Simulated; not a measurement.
# O2Ni2Hg2, a composed functional: a self-consistent calculation at fixed positions

Program: an electronic-structure code (development build), plane waves with its own PAW datasets. The cell is a known structure type with other elements put in, at an estimated volume. It was generated, and needn't be a real material.

## Input

Lengths are in Å, energies in eV and positions fractional. Keys for the starting density, mixing and convergence are left out.

```yaml
crystal:
  lattice:
    - [5.12963291, 0.0, 0.0]
    - [2.56481645, -4.45136352, 0.0]
    - [0.0, 0.0, -4.42266751]
  atoms:
    - { symbol: O, position: [0.8739, 0.2522, 0.75] }
    - { symbol: O, position: [0.1261, 0.7478, 0.25] }
    - { symbol: Ni, position: [0.0, 0.0, 0.0] }
    - { symbol: Ni, position: [0.0, 0.0, 0.5] }
    - { symbol: Hg, position: [0.3285, 0.343, 0.75] }
    - { symbol: Hg, position: [0.6715, 0.657, 0.25] }
kpoints:
  mp_grid: { grid: [4, 4, 4], shift: [0.0, 0.5, 0.5] }
magnetization:
  spin_polarized: false
scf:
  occupations: { method: fermi_dirac }
  lower_state_search: "off"
hamiltonian:
  pseudopotentials: { kind: paw }
  xc: { exchange: r2scan, correlation: pbe }
basis:
  ecutwfc: 500
```

## Result

- Free energy: -40471.7220 eV per cell, -6745.2870 eV per atom (its zero depends on the PAW datasets)
- Energy extrapolated to zero smearing: -40471.6686 eV per cell
- Valence electrons: 88
- k-points at the start of the run: 12
- Spin: not polarised

Electrons near each atom are the smooth valence density's integral over a sphere (radii in Å: O 0.95, Ni 1.38, Hg 1.40). The spheres may overlap, only waves up to 11 Å⁻¹ are summed, and the values aren't ionic charges.

| Atom | Electrons |
|---|---|
| O 1 | 6.07 |
| O 2 | 6.07 |
| Ni 3 | 19.97 |
| Ni 4 | 19.97 |
| Hg 5 | 18.46 |
| Hg 6 | 18.46 |

Long-wave Fourier components of the smooth valence density, as its integral over the cell times exp(-iG·r), in electrons:

| h k l | d, Å | Re | Im |
|---|---|---|---|
| 0 1 0 | 4.451 | 13.5 | 0.00 |
| 1 0 0 | 4.445 | 23.5 | 0.00 |
| 1 1 0 | 4.445 | 23.5 | 0.00 |
| 0 1 1 | 3.137 | 30.7 | 0.00 |
| 0 1 -1 | 3.137 | -30.7 | 0.00 |
| 1 0 1 | 3.135 | 16.4 | 0.00 |
| 1 0 -1 | 3.135 | -16.4 | 0.00 |
| 1 1 1 | 3.135 | -16.4 | 0.00 |
| 1 1 -1 | 3.135 | 16.4 | 0.00 |
| 1 2 0 | 2.569 | 40.8 | 0.00 |
| 1 -1 0 | 2.569 | 40.8 | 0.00 |
| 2 1 0 | 2.565 | 54.6 | 0.00 |
| 0 2 0 | 2.226 | 8.77 | 0.00 |
| 2 0 0 | 2.222 | 12.5 | 0.00 |

This state isn't known to be the ground state.
